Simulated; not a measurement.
# Si4Ag4Sr2, a composed functional: a self-consistent calculation at fixed positions

Program: an electronic-structure code (development build), plane waves with its own PAW datasets. The cell is a slab in vacuum. It was generated, and needn't be a real material.

## Input

Lengths are in Å, energies in eV and positions fractional. Keys for the starting density, mixing and convergence are left out.

```yaml
crystal:
  lattice:
    - [4.442728, 0.0, 0.0]
    - [-2.210762, 5.727655, 0.0]
    - [0.0, 0.0, 24.31838087]
  atoms:
    - { symbol: Si, position: [0.698479, 0.378819, 0.41833286] }
    - { symbol: Si, position: [0.858754, 0.681794, 0.58536142] }
    - { symbol: Si, position: [0.506687, 0.008658, 0.45479628] }
    - { symbol: Si, position: [0.643903, 0.288683, 0.62464524] }
    - { symbol: Ag, position: [0.879919, 0.731107, 0.4804528] }
    - { symbol: Ag, position: [0.02283, 0.049372, 0.65047015] }
    - { symbol: Ag, position: [0.30446, 0.612158, 0.39549831] }
    - { symbol: Ag, position: [0.456848, 0.895159, 0.56120553] }
    - { symbol: Sr, position: [0.01454, 0.027349, 0.34952985] }
    - { symbol: Sr, position: [0.162587, 0.330551, 0.52214699] }
kpoints:
  mp_grid: { grid: [4, 3, 1], shift: [0.5, 0.0, 0.0] }
magnetization:
  spin_polarized: false
scf:
  occupations: { method: fermi_dirac }
  lower_state_search: "off"
hamiltonian:
  pseudopotentials: { kind: paw }
  xc: { exchange: rpw86, correlation: lda }
efield:
  axis: 3
  dipole_correction: true
  amplitude: -0.252
basis:
  ecutwfc: 420
```

## Result

- Free energy: -40657.3429 eV per cell, -4065.7343 eV per atom (its zero depends on the PAW datasets)
- Energy extrapolated to zero smearing: -40657.2631 eV per cell
- Valence electrons: 112
- k-points at the start of the run: 6
- Spin: not polarised

Electrons near each atom are the smooth valence density's integral over a sphere (radii in Å: Si 1.40, Ag 1.40, Sr 1.40). The spheres may overlap, only waves up to 11 Å⁻¹ are summed, and the values aren't ionic charges.

| Atom | Electrons |
|---|---|
| Si 1 | 3.41 |
| Si 2 | 3.33 |
| Si 3 | 3.37 |
| Si 4 | 3.12 |
| Ag 5 | 18.21 |
| Ag 6 | 17.99 |
| Ag 7 | 18.12 |
| Ag 8 | 18.17 |
| Sr 9 | 7.97 |
| Sr 10 | 8.07 |

Long-wave Fourier components of the smooth valence density, as its integral over the cell times exp(-iG·r), in electrons:

| h k l | d, Å | Re | Im |
|---|---|---|---|
| 0 0 1 | 24.318 | -91.1 | 3.80 |
| 0 0 2 | 12.159 | 43.1 | -3.46 |
| 0 0 3 | 8.106 | 0.60 | -0.69 |
| 0 0 4 | 6.080 | -17.4 | 3.72 |
| 0 1 0 | 5.728 | 16.9 | 22.4 |
| 0 1 1 | 5.575 | -1.08 | -4.03 |
| 0 1 -1 | 5.575 | -18.0 | -41.2 |
| 0 1 2 | 5.182 | -16.7 | -5.72 |
| 0 1 -2 | 5.182 | 5.95 | 48.8 |
| 0 0 5 | 4.864 | 8.54 | -0.84 |
| 0 1 3 | 4.678 | 21.0 | 6.59 |
| 0 1 -3 | 4.678 | 6.25 | -39.1 |
| 0 1 4 | 4.169 | -8.12 | -3.98 |
| 0 1 -4 | 4.169 | -7.39 | 17.1 |

This state isn't known to be the ground state.
